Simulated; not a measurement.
# NC3H7, r2SCAN: a self-consistent calculation at fixed positions

Program: an electronic-structure code (development build), plane waves with its own PAW datasets. The system is an isolated atom, molecule or cluster in a periodic box.

## Input

Lengths are in Å, energies in eV and positions fractional. Keys for the starting density, mixing and convergence are left out.

```yaml
crystal:
  lattice:
    - [14.270391, 0.0, 0.0]
    - [0.0, 11.834224, 0.0]
    - [0.0, 0.0, 13.18176]
  atoms:
    - { symbol: "N", position: [0.544480086, 0.562689364, 0.494705957] }
    - { symbol: C, position: [0.445690394, 0.530489654, 0.515962688] }
    - { symbol: C, position: [0.600192045, 0.572928641, 0.568252386] }
    - { symbol: C, position: [0.401312264, 0.482588807, 0.418230013] }
    - { symbol: H, position: [0.408631659, 0.605426598, 0.538109835] }
    - { symbol: H, position: [0.441711128, 0.470487719, 0.573565725] }
    - { symbol: H, position: [0.578578417, 0.559948303, 0.645762781] }
    - { symbol: H, position: [0.672786124, 0.594742285, 0.553036749] }
    - { symbol: H, position: [0.327213876, 0.48664424, 0.426813701] }
    - { symbol: H, position: [0.419820731, 0.394573402, 0.413363239] }
    - { symbol: H, position: [0.423731714, 0.527858364, 0.354237219] }
kpoints:
  mp_grid: { grid: [1, 1, 1], shift: [0.0, 0.0, 0.0] }
magnetization:
  spin_polarized: false
scf:
  occupations: { method: fermi_dirac, width: 0.0267 }
  lower_state_search: "off"
hamiltonian:
  pseudopotentials: { kind: paw }
  xc: r2scan
basis:
  ecutwfc: 500
```

## Result

- Free energy: -1251.7264 eV per cell, -113.7933 eV per atom (its zero depends on the PAW datasets)
- Energy extrapolated to zero smearing: -1251.7264 eV per cell
- Valence electrons: 24
- k-points at the start of the run: 1
- Spin: not polarised

Electrons near each atom are the smooth valence density's integral over a sphere (radii in Å: N 1.02, C 1.06, H 0.66). The spheres may overlap, only waves up to 11 Å⁻¹ are summed, and the values aren't ionic charges.

| Atom | Electrons |
|---|---|
| N 1 | 5.41 |
| C 2 | 4.74 |
| C 3 | 4.84 |
| C 4 | 4.71 |
| H 5 | 0.91 |
| H 6 | 0.96 |
| H 7 | 0.90 |
| H 8 | 0.88 |
| H 9 | 0.92 |
| H 10 | 0.90 |
| H 11 | 0.93 |

Long-wave Fourier components of the smooth valence density, as its integral over the cell times exp(-iG·r), in electrons:

| h k l | d, Å | Re | Im |
|---|---|---|---|
| 1 0 0 | 14.270 | -20.0 | -1.22 |
| 0 0 1 | 13.182 | -21.3 | -0.16 |
| 0 1 0 | 11.834 | -21.7 | 4.71 |
| 1 0 1 | 9.683 | 14.7 | 1.01 |
| 1 0 -1 | 9.683 | 21.0 | 0.89 |
| 1 1 0 | 9.109 | 16.0 | -2.52 |
| 1 -1 0 | 9.109 | 20.3 | 5.42 |
| 0 1 1 | 8.806 | 17.7 | -4.02 |
| 0 1 -1 | 8.806 | 20.9 | -4.70 |
| 1 1 1 | 7.494 | -10.3 | 2.03 |
| 1 1 -1 | 7.494 | -18.3 | 3.04 |
| 1 -1 1 | 7.494 | -16.4 | -4.69 |
| 1 -1 -1 | 7.494 | -19.7 | -4.99 |
| 2 0 0 | 7.135 | 10.7 | 1.94 |

This state isn't known to be the ground state.
